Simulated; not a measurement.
# NRhMn3, PBE: a self-consistent calculation at fixed positions

Program: an electronic-structure code (development build), plane waves with its own PAW datasets. The cell is disordered. It was generated, and needn't be a real material.

## Input

Lengths are in Å, energies in eV and positions fractional. Keys for the starting density, mixing and convergence are left out.

```yaml
crystal:
  lattice:
    - [4.267988, -0.01925, 0.090185]
    - [-0.445836, 4.045259, -0.731727]
    - [0.21677, 0.558812, 3.665915]
  atoms:
    - { symbol: "N", position: [0.627512, 0.870452, 0.451121] }
    - { symbol: Rh, position: [0.165679, 0.485505, 0.009056] }
    - { symbol: Mn, position: [0.714214, 0.052544, 0.950671] }
    - { symbol: Mn, position: [0.533702, 0.37672, 0.475787] }
    - { symbol: Mn, position: [0.140481, 0.886385, 0.521581] }
kpoints:
  mp_grid: { grid: [4, 5, 5], shift: [0.0, 0.0, 0.0] }
magnetization:
  spin_polarized: false
scf:
  occupations: { method: fermi_dirac }
  lower_state_search: "off"
hamiltonian:
  pseudopotentials: { kind: paw }
  xc: pbe
basis:
  ecutwfc: 420
```

## Result

- Free energy: -18481.1104 eV per cell, -3696.2221 eV per atom (its zero depends on the PAW datasets)
- Energy extrapolated to zero smearing: -18480.9437 eV per cell
- Valence electrons: 67
- k-points at the start of the run: 51
- Spin: not polarised

Electrons near each atom are the smooth valence density's integral over a sphere (radii in Å: N 1.02, Rh 1.40, Mn 1.40). The spheres may overlap, only waves up to 11 Å⁻¹ are summed, and the values aren't ionic charges.

| Atom | Electrons |
|---|---|
| N 1 | 4.86 |
| Rh 2 | 16.26 |
| Mn 3 | 14.85 |
| Mn 4 | 14.81 |
| Mn 5 | 14.67 |

Long-wave Fourier components of the smooth valence density, as its integral over the cell times exp(-iG·r), in electrons:

| h k l | d, Å | Re | Im |
|---|---|---|---|
| 1 0 0 | 4.228 | -3.00 | -3.54 |
| 0 1 0 | 4.106 | 1.63 | -2.83 |
| 0 0 1 | 3.702 | -3.13 | 1.53 |
| 1 -1 0 | 3.129 | -4.52 | 2.91 |
| 1 0 1 | 2.895 | 7.19 | 6.11 |
| 1 1 0 | 2.791 | 10.2 | 21.6 |
| 0 1 -1 | 2.784 | -3.18 | -10.6 |
| 0 1 1 | 2.716 | -3.63 | -0.81 |
| 1 0 -1 | 2.687 | 9.46 | 2.02 |
| 1 -1 1 | 2.483 | -14.1 | 27.1 |
| 1 -1 -1 | 2.306 | -11.3 | 29.2 |
| 1 1 1 | 2.265 | -17.9 | 12.8 |
| 1 1 -1 | 2.195 | -14.8 | 9.69 |
| 2 0 0 | 2.114 | -5.08 | -22.9 |

This state isn't known to be the ground state.
